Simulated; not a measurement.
# O3S, PBE0: a self-consistent calculation at fixed positions

Program: an electronic-structure code (development build), plane waves with its own PAW datasets. The cell is a crystal's, with a point defect. It was generated, and needn't be a real material.

## Input

Lengths are in Å, energies in eV and positions fractional. Keys for the starting density, mixing and convergence are left out.

```yaml
crystal:
  lattice:
    - [0.164073, 3.83026, 3.580948]
    - [3.497155, 0.207494, 3.537527]
    - [3.555775, 3.84546, 0.148873]
  atoms:
    - { symbol: O, position: [0.646847, 0.095445, 0.118978] }
    - { symbol: O, position: [0.096676, 0.143974, 0.604296] }
    - { symbol: O, position: [0.141303, 0.64294, 0.103063] }
    - { symbol: S, position: [0.00734, 0.996922, 0.987759] }
kpoints:
  mp_grid: { grid: [3, 3, 3], shift: [0, 0, 0] }
magnetization:
  spin_polarized: false
scf:
  occupations: { method: methfessel_paxton, width: 0.1439 }
hamiltonian:
  pseudopotentials: { kind: paw }
  xc: pbe0
basis:
  ecutwfc: 420
```

## Result

The hybrid ran on the mesh above. Its free energy and density were then corrected to a 5×5×5 mesh, by adding the change that a PBE run showed between the two meshes.

- Free energy: -2597.2500 eV per cell, -649.3125 eV per atom (its zero depends on the PAW datasets)
- Valence electrons: 24
- k-points at the start of the run: 14
- Spin: not polarised

Electrons near each atom are the smooth valence density's integral over a sphere (radii in Å: O 0.95, S 1.32). The spheres may overlap, only waves up to 11 Å⁻¹ are summed, and the values aren't ionic charges.

| Atom | Electrons |
|---|---|
| O 1 | 5.83 |
| O 2 | 5.64 |
| O 3 | 5.90 |
| S 4 | 8.56 |

Long-wave Fourier components of the smooth valence density, as its integral over the cell times exp(-iG·r), in electrons:

| h k l | d, Å | Re | Im |
|---|---|---|---|
| 1 1 1 | 4.293 | 14.0 | 12.0 |
| 0 0 1 | 4.062 | 6.97 | -3.15 |
| 1 0 0 | 4.037 | 7.49 | -2.90 |
| 0 1 0 | 3.984 | 7.33 | -2.78 |
| 1 0 1 | 3.725 | 2.22 | 4.92 |
| 1 1 0 | 3.480 | 3.92 | 4.73 |
| 0 1 1 | 3.439 | 3.68 | 5.19 |
| 2 1 1 | 2.611 | 5.36 | 0.98 |
| 1 1 2 | 2.607 | 5.85 | -0.26 |
| 1 2 1 | 2.481 | 5.25 | 2.21 |
| 0 1 -1 | 2.479 | -2.19 | 2.37 |
| 1 -1 0 | 2.453 | -2.40 | 2.12 |
| 1 0 -1 | 2.412 | -2.35 | -0.59 |
| 2 1 2 | 2.296 | -2.14 | 1.23 |

This state isn't known to be the ground state.
